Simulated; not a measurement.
# GeO2H, r2SCAN: a self-consistent calculation at fixed positions

Program: an electronic-structure code (development build), plane waves with its own PAW datasets. The system is an isolated atom, molecule or cluster in a periodic box.

## Input

Lengths are in Å, energies in eV and positions fractional. Keys for the starting density, mixing and convergence are left out.

```yaml
crystal:
  lattice:
    - [10.518439, 0.0, 0.0]
    - [0.0, 10.518439, 0.0]
    - [0.0, 0.0, 10.518439]
  atoms:
    - { symbol: Ge, position: [0.5, 0.5, 0.5], spin: 1.0 }
    - { symbol: O, position: [0.639634988, 0.5, 0.557364401] }
    - { symbol: O, position: [0.430182506, 0.620927447, 0.557364401] }
    - { symbol: H, position: [0.432018147, 0.382251977, 0.555856176] }
kpoints:
  mp_grid: { grid: [1, 1, 1], shift: [0.0, 0.0, 0.0] }
magnetization:
  spin_polarized: true
scf:
  occupations: { method: fermi_dirac }
hamiltonian:
  pseudopotentials: { kind: paw }
  xc: r2scan
basis:
  ecutwfc: 500
```

## Result

- Free energy: -5449.0220 eV per cell, -1362.2555 eV per atom (its zero depends on the PAW datasets)
- Energy extrapolated to zero smearing: -5449.0198 eV per cell
- Valence electrons: 27
- k-points at the start of the run: 1
- Spin: collinear
- Total spin moment of the cell: about 1.0 μB

Electrons near each atom are the smooth valence density's integral over a sphere (radii in Å: Ge 1.40, O 0.95, H 0.66). The spheres may overlap, only waves up to 11 Å⁻¹ are summed, and the values aren't ionic charges. The spin moments are the program's own, from other spheres that don't overlap.

| Atom | Electrons | Spin moment, μB |
|---|---|---|
| Ge 1 | 15.17 | 0.00 |
| O 2 | 5.66 | 0.41 |
| O 3 | 5.65 | 0.41 |
| H 4 | 0.65 | -0.01 |

Long-wave Fourier components of the smooth valence density, as its integral over the cell times exp(-iG·r), in electrons:

| h k l | d, Å | Re | Im |
|---|---|---|---|
| 0 0 1 | 10.518 | -25.3 | 4.72 |
| 0 1 0 | 10.518 | -24.2 | 3.58 |
| 1 0 0 | 10.518 | -23.2 | 1.71 |
| 0 1 1 | 7.438 | 21.5 | -7.16 |
| 0 1 -1 | 7.438 | 24.0 | 0.67 |
| 1 0 1 | 7.438 | 21.3 | -5.14 |
| 1 0 -1 | 7.438 | 22.5 | 2.04 |
| 1 1 0 | 7.438 | 22.2 | -5.59 |
| 1 -1 0 | 7.438 | 19.3 | 0.67 |
| 1 1 1 | 6.073 | -19.0 | 8.49 |
| 1 1 -1 | 6.073 | -22.9 | 1.65 |
| 1 -1 1 | 6.073 | -18.6 | 1.77 |
| 1 -1 -1 | 6.073 | -18.1 | -2.98 |
| 0 0 2 | 5.259 | 20.9 | -8.03 |

This state isn't known to be the ground state.
